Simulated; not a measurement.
# BSc2N2, LC-ωPBE: a self-consistent calculation at fixed positions

Program: an electronic-structure code (development build), plane waves with its own PAW datasets. The cell is a known structure type with other elements put in, at an estimated volume. It was generated, and needn't be a real material.

## Input

Lengths are in Å, energies in eV and positions fractional. Keys for the starting density, mixing and convergence are left out.

```yaml
crystal:
  lattice:
    - [0.0, 3.314283, 0.0]
    - [3.314283, 0.0, 0.0]
    - [1.657142, 1.657142, -5.318408]
  atoms:
    - { symbol: B, position: [0.0, 0.0, 0.0] }
    - { symbol: Sc, position: [0.34759, 0.34759, 0.30482] }
    - { symbol: Sc, position: [0.65241, 0.65241, 0.69518] }
    - { symbol: "N", position: [0.13816, 0.13816, 0.72368] }
    - { symbol: "N", position: [0.86184, 0.86184, 0.27632] }
kpoints:
  mp_grid: { grid: [4, 4, 2], shift: [0, 0, 0] }
magnetization:
  spin_polarized: false
scf:
  occupations: { method: fermi_dirac }
hamiltonian:
  pseudopotentials: { kind: paw }
  xc: lc_wpbe
basis:
  ecutwfc: 420
```

## Result

The hybrid ran on the mesh above. Its free energy and density were then corrected to a 6×6×4 mesh, by adding the change that a PBE run showed between the two meshes.

- Free energy: -5204.3803 eV per cell, -1040.8761 eV per atom (its zero depends on the PAW datasets)
- Valence electrons: 35
- k-points at the start of the run: 14
- Spin: not polarised

Electrons near each atom are the smooth valence density's integral over a sphere (radii in Å: B 1.15, Sc 1.40, N 1.02). The spheres may overlap, only waves up to 11 Å⁻¹ are summed, and the values aren't ionic charges.

| Atom | Electrons |
|---|---|
| B 1 | 3.65 |
| Sc 2 | 9.67 |
| Sc 3 | 9.67 |
| N 4 | 5.10 |
| N 5 | 5.10 |

Long-wave Fourier components of the smooth valence density, as its integral over the cell times exp(-iG·r), in electrons:

| h k l | d, Å | Re | Im |
|---|---|---|---|
| 0 0 1 | 5.318 | -5.14 | 0.00 |
| 0 1 0 | 3.164 | -1.59 | 0.00 |
| 0 1 1 | 3.164 | -1.59 | 0.00 |
| 1 0 0 | 3.164 | -1.59 | 0.00 |
| 1 0 1 | 3.164 | -1.59 | 0.00 |
| 0 0 2 | 2.659 | -13.3 | 0.00 |
| 0 1 -1 | 2.421 | 5.74 | 0.00 |
| 1 0 -1 | 2.421 | 5.74 | 0.00 |
| 0 1 2 | 2.421 | 5.74 | 0.00 |
| 1 0 2 | 2.421 | 5.74 | 0.00 |
| 1 1 1 | 2.344 | 16.0 | 0.00 |
| 1 -1 0 | 2.344 | 16.0 | 0.00 |
| 1 1 0 | 2.145 | -3.23 | 0.00 |
| 1 1 2 | 2.145 | -3.23 | 0.00 |

This state isn't known to be the ground state.
